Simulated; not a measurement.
# Ag2F6Rb2Gd2S4, r2SCAN: a self-consistent calculation at fixed positions

Program: an electronic-structure code (development build), plane waves with its own PAW datasets. The cell is a stack of two films. It was generated, and needn't be a real material.

## Input

Lengths are in Å, energies in eV and positions fractional. Keys for the starting density, mixing and convergence are left out.

```yaml
crystal:
  lattice:
    - [6.07693, 0.058874, 0.050283]
    - [-2.994916, -5.246446, 0.020607]
    - [0.089862, -0.091862, 10.810856]
  atoms:
    - { symbol: Ag, position: [0.353966, 0.574703, 0.475337] }
    - { symbol: Ag, position: [0.024077, 0.900175, 0.201167] }
    - { symbol: F, position: [0.87846, 0.059689, 0.075124] }
    - { symbol: F, position: [0.201568, 0.737853, 0.340639] }
    - { symbol: Rb, position: [0.375992, 0.54995, 0.073892] }
    - { symbol: Rb, position: [0.701526, 0.228898, 0.339836] }
    - { symbol: F, position: [0.845362, 0.510293, 0.065936] }
    - { symbol: F, position: [0.344854, 0.027927, 0.084161] }
    - { symbol: F, position: [0.184492, 0.251607, 0.359136] }
    - { symbol: F, position: [0.735006, 0.739787, 0.333342] }
    - { symbol: Gd, position: [0.45627, 0.025308, 0.640504] }
    - { symbol: Gd, position: [0.765455, 0.683501, 0.734213] }
    - { symbol: S, position: [0.270743, 0.685193, 0.876831] }
    - { symbol: S, position: [0.770702, 0.203354, 0.879722] }
    - { symbol: S, position: [0.272752, 0.178316, 0.877631] }
    - { symbol: S, position: [0.109745, 0.371015, 0.685282] }
kpoints:
  mp_grid: { grid: [4, 4, 2], shift: [0.5, 0.0, 0.0] }
magnetization:
  spin_polarized: false
scf:
  occupations: { method: gaussian, width: 0.2128 }
  lower_state_search: standard
hamiltonian:
  pseudopotentials: { kind: paw }
  xc: r2scan
basis:
  ecutwfc: 500
```

## Result

- Free energy: -48922.1228 eV per cell, -3057.6327 eV per atom (its zero depends on the PAW datasets)
- Energy extrapolated to zero smearing: -48921.9962 eV per cell
- Valence electrons: 158
- k-points at the start of the run: 16
- Spin: not polarised

Electrons near each atom are the smooth valence density's integral over a sphere (radii in Å: Ag 1.40, F 0.96, Rb 1.40, Gd 1.40, S 1.32). The spheres may overlap, only waves up to 11 Å⁻¹ are summed, and the values aren't ionic charges.

| Atom | Electrons |
|---|---|
| Ag 1 | 17.99 |
| Ag 2 | 17.91 |
| F 3 | 6.64 |
| F 4 | 6.67 |
| Rb 5 | 7.58 |
| Rb 6 | 7.44 |
| F 7 | 6.62 |
| F 8 | 6.64 |
| F 9 | 6.69 |
| F 10 | 6.68 |
| Gd 11 | 15.76 |
| Gd 12 | 15.68 |
| S 13 | 5.08 |
| S 14 | 4.89 |
| S 15 | 4.96 |
| S 16 | 5.09 |

Long-wave Fourier components of the smooth valence density, as its integral over the cell times exp(-iG·r), in electrons:

| h k l | d, Å | Re | Im |
|---|---|---|---|
| 0 0 1 | 10.809 | -4.98 | -10.9 |
| 0 0 2 | 5.404 | -12.3 | -8.26 |
| 1 -1 0 | 5.254 | 8.80 | -1.66 |
| 1 0 0 | 5.247 | -1.53 | -12.1 |
| 0 1 0 | 5.217 | 4.74 | 19.1 |
| 1 0 1 | 4.764 | 10.8 | -9.25 |
| 1 -1 1 | 4.736 | 2.01 | -27.0 |
| 0 1 1 | 4.730 | 16.2 | -13.3 |
| 1 -1 -1 | 4.715 | 5.78 | -4.03 |
| 1 0 -1 | 4.678 | 28.7 | 33.0 |
| 0 1 -1 | 4.666 | 6.68 | 1.14 |
| 1 0 2 | 3.809 | -16.1 | -19.3 |
| 0 1 2 | 3.786 | -15.1 | -32.2 |
| 1 -1 2 | 3.778 | -29.6 | 28.6 |

This state isn't known to be the ground state.
